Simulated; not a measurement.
# IrO6Eu2Sr, PBE: a self-consistent calculation at fixed positions

Program: an electronic-structure code (development build), plane waves with its own PAW datasets. The cell is a known structure type with other elements put in, then strained and with its atoms displaced. It was generated, and needn't be a real material.

## Input

Lengths are in Å, energies in eV and positions fractional. Keys for the starting density, mixing and convergence are left out.

```yaml
crystal:
  lattice:
    - [5.958685, -0.012723, 0.005559]
    - [2.924933, 5.160115, 0.01635]
    - [2.936917, 1.711925, 4.901736]
  atoms:
    - { symbol: Ir, position: [0.540804, 0.506193, 0.460321], spin: 1.0 }
    - { symbol: O, position: [0.719973, 0.711362, 0.272342] }
    - { symbol: O, position: [0.26482, 0.725075, 0.70677] }
    - { symbol: O, position: [0.744396, 0.251907, 0.738535] }
    - { symbol: O, position: [0.273813, 0.287949, 0.720304] }
    - { symbol: O, position: [0.270298, 0.733951, 0.286736] }
    - { symbol: O, position: [0.709424, 0.244798, 0.31297] }
    - { symbol: Eu, position: [0.250441, 0.260896, 0.247533], spin: -7.0 }
    - { symbol: Eu, position: [0.761238, 0.775136, 0.729217], spin: 7.0 }
    - { symbol: Sr, position: [0.020251, 0.97291, 0.995584] }
kpoints:
  mp_grid: { grid: [4, 4, 4], shift: [0.5, 0.5, 0.0] }
magnetization:
  spin_polarized: true
scf:
  occupations: { method: gaussian, width: 0.0373 }
hamiltonian:
  pseudopotentials: { kind: paw }
  xc: pbe
basis:
  ecutwfc: 420
```

## Result

- Free energy: -36418.9823 eV per cell, -3641.8982 eV per atom (its zero depends on the PAW datasets)
- Energy extrapolated to zero smearing: -36418.9778 eV per cell
- Valence electrons: 97
- k-points at the start of the run: 32
- Spin: collinear
- Total spin moment of the cell: about -1.4 μB

Electrons near each atom are the smooth valence density's integral over a sphere (radii in Å: Ir 1.40, O 0.95, Eu 1.40, Sr 1.40). The spheres may overlap, only waves up to 11 Å⁻¹ are summed, and the values aren't ionic charges. The spin moments are the program's own, from other spheres that don't overlap.

| Atom | Electrons | Spin moment, μB |
|---|---|---|
| Ir 1 | 17.79 | -0.38 |
| O 2 | 6.01 | -0.14 |
| O 3 | 5.65 | -0.04 |
| O 4 | 5.63 | -0.06 |
| O 5 | 5.62 | -0.04 |
| O 6 | 5.70 | -0.06 |
| O 7 | 5.79 | -0.08 |
| Eu 8 | 14.63 | -6.71 |
| Eu 9 | 14.64 | 6.62 |
| Sr 10 | 8.40 | -0.01 |

Long-wave Fourier components of the smooth valence density, as its integral over the cell times exp(-iG·r), in electrons:

| h k l | d, Å | Re | Im |
|---|---|---|---|
| 1 0 0 | 4.900 | -9.50 | 2.07 |
| 0 0 1 | 4.894 | -14.3 | -2.60 |
| 0 1 0 | 4.871 | -8.94 | 1.35 |
| 1 1 1 | 4.842 | -13.7 | 0.84 |
| 1 0 1 | 4.229 | 5.05 | 0.31 |
| 0 1 1 | 4.229 | 5.39 | 4.43 |
| 1 1 0 | 4.212 | 5.59 | 1.97 |
| 1 0 -1 | 3.003 | 25.0 | -8.37 |
| 1 -1 0 | 2.998 | 24.6 | -0.90 |
| 0 1 -1 | 2.990 | 24.3 | -5.19 |
| 1 1 2 | 2.982 | 26.2 | 3.88 |
| 2 1 1 | 2.979 | 24.9 | -3.01 |
| 1 2 1 | 2.966 | 25.4 | -5.84 |
| 1 -1 -1 | 2.561 | -0.80 | 2.77 |

A later search on this cell and these settings reached a state 1.2 meV per atom lower, so the state above isn't the ground state.
